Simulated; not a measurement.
# Pr6Se8P, r2SCAN: a self-consistent calculation at fixed positions

Program: an electronic-structure code (development build), plane waves with its own PAW datasets. The cell is a crystal's, with a point defect. It was generated, and needn't be a real material.

## Input

Lengths are in Å, energies in eV and positions fractional. Keys for the starting density, mixing and convergence are left out.

```yaml
crystal:
  lattice:
    - [-4.584157, 4.573361, 4.583378]
    - [4.578217, -4.613435, 4.617512]
    - [4.626661, 4.65594, -4.623452]
  atoms:
    - { symbol: Pr, position: [0.279794, 0.61331, 0.406879] }
    - { symbol: Pr, position: [0.370007, 0.244698, 0.618125] }
    - { symbol: Pr, position: [0.735876, 0.848995, 0.121854] }
    - { symbol: Pr, position: [0.096546, 0.702294, 0.863896] }
    - { symbol: Pr, position: [0.608287, 0.370074, 0.235948] }
    - { symbol: Pr, position: [0.893684, 0.100787, 0.732063] }
    - { symbol: Se, position: [0.15859, 0.147723, 0.138445] }
    - { symbol: Se, position: [0.827286, 0.491112, 0.02014] }
    - { symbol: Se, position: [0.487443, 0.992673, 0.337543] }
    - { symbol: Se, position: [0.019918, 0.849174, 0.498229] }
    - { symbol: Se, position: [0.364187, 0.503484, 0.013166] }
    - { symbol: Se, position: [0.693728, 0.670078, 0.685214] }
    - { symbol: Se, position: [0.010109, 0.342513, 0.511325] }
    - { symbol: Se, position: [0.497112, 0.972221, 0.844947] }
    - { symbol: P, position: [0.750225, 0.354087, 0.654187] }
kpoints:
  mp_grid: { grid: [3, 3, 3], shift: [0.5, 0.0, 0.5] }
magnetization:
  spin_polarized: false
scf:
  occupations: { method: fermi_dirac }
  lower_state_search: standard
hamiltonian:
  pseudopotentials: { kind: paw }
  xc: r2scan
basis:
  ecutwfc: 500
```

## Result

- Free energy: -86295.2224 eV per cell, -5753.0148 eV per atom (its zero depends on the PAW datasets)
- Energy extrapolated to zero smearing: -86294.2300 eV per cell
- Valence electrons: 211
- k-points at the start of the run: 14
- Spin: not polarised

Electrons near each atom are the smooth valence density's integral over a sphere (radii in Å: Pr 1.40, Se 1.40, P 1.39). The spheres may overlap, only waves up to 11 Å⁻¹ are summed, and the values aren't ionic charges.

| Atom | Electrons |
|---|---|
| Pr 1 | 10.32 |
| Pr 2 | 10.40 |
| Pr 3 | 10.34 |
| Pr 4 | 10.43 |
| Pr 5 | 10.34 |
| Pr 6 | 10.39 |
| Se 7 | 15.09 |
| Se 8 | 15.11 |
| Se 9 | 15.06 |
| Se 10 | 15.11 |
| Se 11 | 15.14 |
| Se 12 | 15.17 |
| Se 13 | 15.13 |
| Se 14 | 15.05 |
| P 15 | 4.84 |

Long-wave Fourier components of the smooth valence density, as its integral over the cell times exp(-iG·r), in electrons:

| h k l | d, Å | Re | Im |
|---|---|---|---|
| 0 0 1 | 6.547 | -0.49 | 5.09 |
| 0 1 -1 | 6.544 | -1.24 | 4.64 |
| 1 0 -1 | 6.511 | -1.12 | -3.04 |
| 0 1 0 | 6.503 | -3.69 | 1.28 |
| 1 0 0 | 6.488 | -1.35 | 2.84 |
| 1 -1 0 | 6.487 | 3.74 | -3.64 |
| 1 -1 1 | 4.614 | 3.93 | -2.84 |
| 1 -1 -1 | 4.602 | 7.08 | 0.73 |
| 1 1 -1 | 4.600 | -2.74 | -1.40 |
| 0 1 -2 | 3.788 | -10.1 | -11.8 |
| 1 0 -2 | 3.778 | 14.8 | -1.35 |
| 1 1 -2 | 3.777 | 28.5 | 4.95 |
| 1 0 1 | 3.764 | -27.5 | 9.34 |
| 0 1 1 | 3.764 | -22.6 | 0.01 |

This state isn't known to be the ground state.
